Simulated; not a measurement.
# CdTe3, PBE: a self-consistent calculation at fixed positions

Program: an electronic-structure code (development build), plane waves with its own PAW datasets. The cell is a known structure type with other elements put in, at an estimated volume, with no exact symmetry. It was generated, and needn't be a real material.

## Input

Lengths are in Å, energies in eV and positions fractional. Keys for the starting density, mixing and convergence are left out.

```yaml
crystal:
  lattice:
    - [6.19369723, -0.0429572, -0.01232765]
    - [-0.0429572, 6.08736988, -0.07812229]
    - [-0.01232765, -0.07812229, 6.12952532]
  atoms:
    - { symbol: Cd, position: [0.9403, 0.005736, 0.968297] }
    - { symbol: Te, position: [0.463529, 0.99069, 0.514789] }
    - { symbol: Te, position: [0.007029, 0.527821, 0.533505] }
    - { symbol: Te, position: [0.521633, 0.509143, 0.96941] }
kpoints:
  mp_grid: { grid: [3, 3, 3], shift: [0.0, 0.0, 0.0] }
magnetization:
  spin_polarized: false
scf:
  occupations: { method: fermi_dirac }
  lower_state_search: "off"
hamiltonian:
  pseudopotentials: { kind: paw }
  xc: pbe
basis:
  ecutwfc: 420
```

## Result

- Free energy: -29189.4890 eV per cell, -7297.3723 eV per atom (its zero depends on the PAW datasets)
- Energy extrapolated to zero smearing: -29189.3434 eV per cell
- Valence electrons: 68
- k-points at the start of the run: 14
- Spin: not polarised

Electrons near each atom are the smooth valence density's integral over a sphere (radii in Å: Cd 1.40, Te 1.40). The spheres may overlap, only waves up to 11 Å⁻¹ are summed, and the values aren't ionic charges.

| Atom | Electrons |
|---|---|
| Cd 1 | 18.43 |
| Te 2 | 13.76 |
| Te 3 | 13.76 |
| Te 4 | 13.76 |

Long-wave Fourier components of the smooth valence density, as its integral over the cell times exp(-iG·r), in electrons:

| h k l | d, Å | Re | Im |
|---|---|---|---|
| 1 0 0 | 6.193 | 3.29 | 4.68 |
| 0 0 1 | 6.128 | 3.83 | 10.3 |
| 0 1 0 | 6.085 | 4.27 | 3.35 |
| 0 1 -1 | 4.374 | 4.20 | -2.20 |
| 1 -1 0 | 4.372 | 3.06 | 1.91 |
| 1 0 -1 | 4.365 | 4.07 | 8.54 |
| 1 0 1 | 4.347 | 1.87 | 12.8 |
| 1 1 0 | 4.310 | 3.74 | 2.27 |
| 0 1 1 | 4.264 | 3.16 | -3.05 |
| 1 -1 1 | 3.585 | 44.0 | 9.71 |
| 1 1 -1 | 3.561 | 45.0 | 1.94 |
| 1 -1 -1 | 3.533 | 44.7 | 6.57 |
| 1 1 1 | 3.491 | 42.8 | 5.18 |
| 2 0 0 | 3.097 | 37.3 | 10.2 |

This state isn't known to be the ground state.
